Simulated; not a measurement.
# Pt3Lu3Zn3, PBE: a self-consistent calculation at fixed positions

Program: an electronic-structure code (development build), plane waves with its own PAW datasets. The cell is a known structure type with other elements put in, then strained and with its atoms displaced. It was generated, and needn't be a real material.

## Input

Lengths are in Å, energies in eV and positions fractional. Keys for the starting density, mixing and convergence are left out.

```yaml
crystal:
  lattice:
    - [7.368292, 0.170356, 0.094155]
    - [-3.536614, 6.071319, -0.122961]
    - [0.051606, -0.048025, 3.860289]
  atoms:
    - { symbol: Pt, position: [0.993202, 0.990854, 0.971796] }
    - { symbol: Lu, position: [0.431262, 0.994899, 0.020998] }
    - { symbol: Lu, position: [0.601869, 0.594719, 0.998026] }
    - { symbol: Lu, position: [0.002375, 0.414033, 0.983241] }
    - { symbol: Zn, position: [0.757394, 0.010807, 0.541144] }
    - { symbol: Zn, position: [0.25211, 0.242858, 0.52921] }
    - { symbol: Zn, position: [0.013014, 0.772762, 0.567399] }
    - { symbol: Pt, position: [0.661113, 0.329545, 0.506645] }
    - { symbol: Pt, position: [0.330822, 0.669534, 0.501176] }
kpoints:
  mp_grid: { grid: [3, 3, 5], shift: [0.5, 0.5, 0.5] }
magnetization:
  spin_polarized: false
scf:
  occupations: { method: fermi_dirac }
  lower_state_search: "off"
hamiltonian:
  pseudopotentials: { kind: paw }
  xc: pbe
basis:
  ecutwfc: 420
```

## Result

- Free energy: -91730.9905 eV per cell, -10192.3323 eV per atom (its zero depends on the PAW datasets)
- Energy extrapolated to zero smearing: -91730.9134 eV per cell
- Valence electrons: 165
- k-points at the start of the run: 23
- Spin: not polarised

Electrons near each atom are the smooth valence density's integral over a sphere (radii in Å: Pt 1.40, Lu 1.40, Zn 1.40). The spheres may overlap, only waves up to 11 Å⁻¹ are summed, and the values aren't ionic charges.

| Atom | Electrons |
|---|---|
| Pt 1 | 17.20 |
| Lu 2 | 22.93 |
| Lu 3 | 22.90 |
| Lu 4 | 22.86 |
| Zn 5 | 11.43 |
| Zn 6 | 11.31 |
| Zn 7 | 11.64 |
| Pt 8 | 17.07 |
| Pt 9 | 17.05 |

Long-wave Fourier components of the smooth valence density, as its integral over the cell times exp(-iG·r), in electrons:

| h k l | d, Å | Re | Im |
|---|---|---|---|
| 1 0 0 | 6.452 | -5.06 | 3.08 |
| 1 -1 0 | 6.187 | -6.34 | 0.87 |
| 0 1 0 | 6.150 | -1.93 | 1.80 |
| 0 0 1 | 3.858 | 17.4 | 10.8 |
| 2 -1 0 | 3.680 | 10.2 | 19.6 |
| 1 1 0 | 3.656 | 4.81 | -15.9 |
| 1 -2 0 | 3.511 | 3.52 | -17.1 |
| 1 -1 1 | 3.328 | 0.97 | 6.23 |
| 1 0 1 | 3.326 | 0.68 | 14.1 |
| 0 1 -1 | 3.307 | 1.15 | 2.95 |
| 1 0 -1 | 3.297 | 4.40 | -4.75 |
| 0 1 1 | 3.231 | -0.36 | 3.91 |
| 2 0 0 | 3.226 | 26.1 | -4.02 |
| 1 -1 -1 | 3.223 | 0.85 | -2.60 |

This state isn't known to be the ground state.
